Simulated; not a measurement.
# HoPb3, r2SCAN: a self-consistent calculation at fixed positions

Program: an electronic-structure code (development build), plane waves with its own PAW datasets. The cell is a known structure type with other elements put in, at an estimated volume. It was generated, and needn't be a real material.

## Input

Lengths are in Å, energies in eV and positions fractional. Keys for the starting density, mixing and convergence are left out.

```yaml
crystal:
  lattice:
    - [4.785859, 0.0, 0.0]
    - [0.0, 4.785859, 0.0]
    - [0.0, 0.0, 4.785859]
  atoms:
    - { symbol: Ho, position: [0.0, 0.0, 0.0] }
    - { symbol: Pb, position: [0.0, 0.5, 0.5] }
    - { symbol: Pb, position: [0.5, 0.0, 0.5] }
    - { symbol: Pb, position: [0.5, 0.5, 0.0] }
kpoints:
  mp_grid: { grid: [4, 4, 4], shift: [0.5, 0.5, 0.5] }
magnetization:
  spin_polarized: false
scf:
  occupations: { method: gaussian, width: 0.0203 }
  lower_state_search: standard
hamiltonian:
  pseudopotentials: { kind: paw }
  xc: r2scan
basis:
  ecutwfc: 500
```

## Result

- Free energy: -47092.0844 eV per cell, -11773.0211 eV per atom (its zero depends on the PAW datasets)
- Energy extrapolated to zero smearing: -47092.0819 eV per cell
- Valence electrons: 63
- k-points at the start of the run: 32 (the crystal's symmetry wasn't imposed)
- Spin: not polarised

Electrons near each atom are the smooth valence density's integral over a sphere (radii in Å: Ho 1.40, Pb 1.40). The spheres may overlap, only waves up to 11 Å⁻¹ are summed, and the values aren't ionic charges.

| Atom | Electrons |
|---|---|
| Ho 1 | 18.90 |
| Pb 2 | 12.09 |
| Pb 3 | 12.09 |
| Pb 4 | 12.09 |

Long-wave Fourier components of the smooth valence density, as its integral over the cell times exp(-iG·r), in electrons:

| h k l | d, Å | Re | Im |
|---|---|---|---|
| 0 0 1 | 4.786 | 6.49 | 0.00 |
| 0 1 0 | 4.786 | 6.49 | 0.00 |
| 1 0 0 | 4.786 | 6.49 | 0.00 |
| 0 1 1 | 3.384 | 6.12 | 0.00 |
| 0 1 -1 | 3.384 | 6.12 | 0.00 |
| 1 0 1 | 3.384 | 6.12 | 0.00 |
| 1 0 -1 | 3.384 | 6.12 | 0.00 |
| 1 1 0 | 3.384 | 6.12 | 0.00 |
| 1 -1 0 | 3.384 | 6.12 | 0.00 |
| 1 1 1 | 2.763 | 33.3 | 0.00 |
| 1 1 -1 | 2.763 | 33.3 | 0.00 |
| 1 -1 1 | 2.763 | 33.3 | 0.00 |
| 1 -1 -1 | 2.763 | 33.3 | 0.00 |
| 0 0 2 | 2.393 | 28.3 | 0.00 |

This state isn't known to be the ground state.
